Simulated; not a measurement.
# Co3TbGa2, PBE: a self-consistent calculation at fixed positions

Program: an electronic-structure code (development build), plane waves with its own PAW datasets. The cell is a slab in vacuum. It was generated, and needn't be a real material.

## Input

Lengths are in Å, energies in eV and positions fractional. Keys for the starting density, mixing and convergence are left out.

```yaml
crystal:
  lattice:
    - [14.944627, 0.0, 0.0]
    - [0.117026, -4.028403, 0.0]
    - [0.0, 0.0, 16.944119]
  atoms:
    - { symbol: Co, position: [0.879396, 0.451297, 0.187527] }
    - { symbol: Co, position: [0.642548, 0.419581, 0.095435] }
    - { symbol: Co, position: [0.110113, 0.410567, 0.086456] }
    - { symbol: Tb, position: [0.345928, 0.125568, 0.213721] }
    - { symbol: Ga, position: [0.700439, 0.926207, 0.198442] }
    - { symbol: Ga, position: [0.037348, 0.943967, 0.184631] }
kpoints:
  mp_grid: { grid: [2, 5, 1], shift: [0.5, 0.5, 0.0] }
magnetization:
  spin_polarized: false
scf:
  occupations: { method: fermi_dirac }
  lower_state_search: "off"
hamiltonian:
  pseudopotentials: { kind: paw }
  xc: pbe
basis:
  ecutwfc: 420
```

## Result

- Free energy: -32867.7610 eV per cell, -5477.9602 eV per atom (its zero depends on the PAW datasets)
- Energy extrapolated to zero smearing: -32866.8045 eV per cell
- Valence electrons: 96
- k-points at the start of the run: 5
- Spin: not polarised

Electrons near each atom are the smooth valence density's integral over a sphere (radii in Å: Co 1.39, Tb 1.40, Ga 1.40). The spheres may overlap, only waves up to 11 Å⁻¹ are summed, and the values aren't ionic charges.

| Atom | Electrons |
|---|---|
| Co 1 | 15.78 |
| Co 2 | 15.87 |
| Co 3 | 15.87 |
| Tb 4 | 16.74 |
| Ga 5 | 11.53 |
| Ga 6 | 11.56 |

Long-wave Fourier components of the smooth valence density, as its integral over the cell times exp(-iG·r), in electrons:

| h k l | d, Å | Re | Im |
|---|---|---|---|
| 0 0 1 | 16.944 | 48.1 | -75.7 |
| 1 0 0 | 14.938 | 12.8 | 8.01 |
| 1 0 1 | 11.205 | 14.9 | -4.28 |
| 1 0 -1 | 11.205 | 1.71 | 14.8 |
| 0 0 2 | 8.472 | -31.8 | -65.2 |
| 2 0 0 | 7.469 | -4.75 | -12.1 |
| 1 0 2 | 7.369 | 6.53 | -14.6 |
| 1 0 -2 | 7.369 | -11.6 | 9.24 |
| 2 0 1 | 6.835 | 1.20 | -16.1 |
| 2 0 -1 | 6.835 | -1.62 | -25.8 |
| 0 0 3 | 5.648 | -49.3 | -1.93 |
| 2 0 2 | 5.603 | -12.9 | -27.1 |
| 2 0 -2 | 5.603 | 23.0 | -28.4 |
| 1 0 3 | 5.283 | -7.92 | -13.4 |

This state isn't known to be the ground state.
